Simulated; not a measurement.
# K2NaBeF6, a composed functional: a self-consistent calculation at fixed positions

Program: an electronic-structure code (development build), plane waves with its own PAW datasets. The cell is a known structure type with other elements put in, at an estimated volume. It was generated, and needn't be a real material.

## Input

Lengths are in Å, energies in eV and positions fractional. Keys for the starting density, mixing and convergence are left out.

```yaml
crystal:
  lattice:
    - [0.0, 4.048623, 4.048623]
    - [4.048623, 0.0, 4.048623]
    - [4.048623, 4.048623, 0.0]
  atoms:
    - { symbol: K, position: [0.25, 0.25, 0.25] }
    - { symbol: K, position: [0.75, 0.75, 0.75] }
    - { symbol: Na, position: [0.5, 0.5, 0.5] }
    - { symbol: Be, position: [0.0, 0.0, 0.0] }
    - { symbol: F, position: [0.7775, 0.2225, 0.2225] }
    - { symbol: F, position: [0.2225, 0.7775, 0.2225] }
    - { symbol: F, position: [0.2225, 0.7775, 0.7775] }
    - { symbol: F, position: [0.7775, 0.2225, 0.7775] }
    - { symbol: F, position: [0.2225, 0.2225, 0.7775] }
    - { symbol: F, position: [0.7775, 0.7775, 0.2225] }
kpoints:
  mp_grid: { grid: [4, 4, 4], shift: [0.0, 0.0, 0.0] }
magnetization:
  spin_polarized: false
scf:
  occupations: { method: fermi_dirac }
  lower_state_search: "off"
hamiltonian:
  pseudopotentials: { kind: paw }
  xc:
    exchange: { pbe: { weight: 1.0, kappa: 0.624, mu: 0.2159 } }
    correlation: pbesol
basis:
  ecutwfc: 420
```

## Result

- Free energy: -9515.5990 eV per cell, -951.5599 eV per atom (its zero depends on the PAW datasets)
- Energy extrapolated to zero smearing: -9515.4703 eV per cell
- Valence electrons: 71
- k-points at the start of the run: 8
- Spin: not polarised

Electrons near each atom are the smooth valence density's integral over a sphere (radii in Å: K 1.40, Na 1.40, Be 1.31, F 0.96). The spheres may overlap, only waves up to 11 Å⁻¹ are summed, and the values aren't ionic charges.

| Atom | Electrons |
|---|---|
| K 1 | 7.83 |
| K 2 | 7.83 |
| Na 3 | 8.54 |
| Be 4 | 3.14 |
| F 5 | 6.66 |
| F 6 | 6.66 |
| F 7 | 6.66 |
| F 8 | 6.66 |
| F 9 | 6.66 |
| F 10 | 6.66 |

Long-wave Fourier components of the smooth valence density, as its integral over the cell times exp(-iG·r), in electrons:

| h k l | d, Å | Re | Im |
|---|---|---|---|
| 0 0 1 | 4.675 | -0.09 | 0.00 |
| 0 1 0 | 4.675 | -0.09 | 0.00 |
| 1 0 0 | 4.675 | -0.09 | 0.00 |
| 1 1 1 | 4.675 | -0.09 | 0.00 |
| 0 1 1 | 4.049 | 8.72 | 0.00 |
| 1 0 1 | 4.049 | 8.72 | 0.00 |
| 1 1 0 | 4.049 | 8.72 | 0.00 |
| 0 1 -1 | 2.863 | 7.12 | 0.00 |
| 1 0 -1 | 2.863 | 7.12 | 0.00 |
| 1 1 2 | 2.863 | 7.12 | 0.00 |
| 1 2 1 | 2.863 | 7.12 | 0.00 |
| 1 -1 0 | 2.863 | 7.12 | 0.00 |
| 2 1 1 | 2.863 | 7.12 | 0.00 |
| 0 1 2 | 2.441 | -7.34 | 0.00 |

This state isn't known to be the ground state.
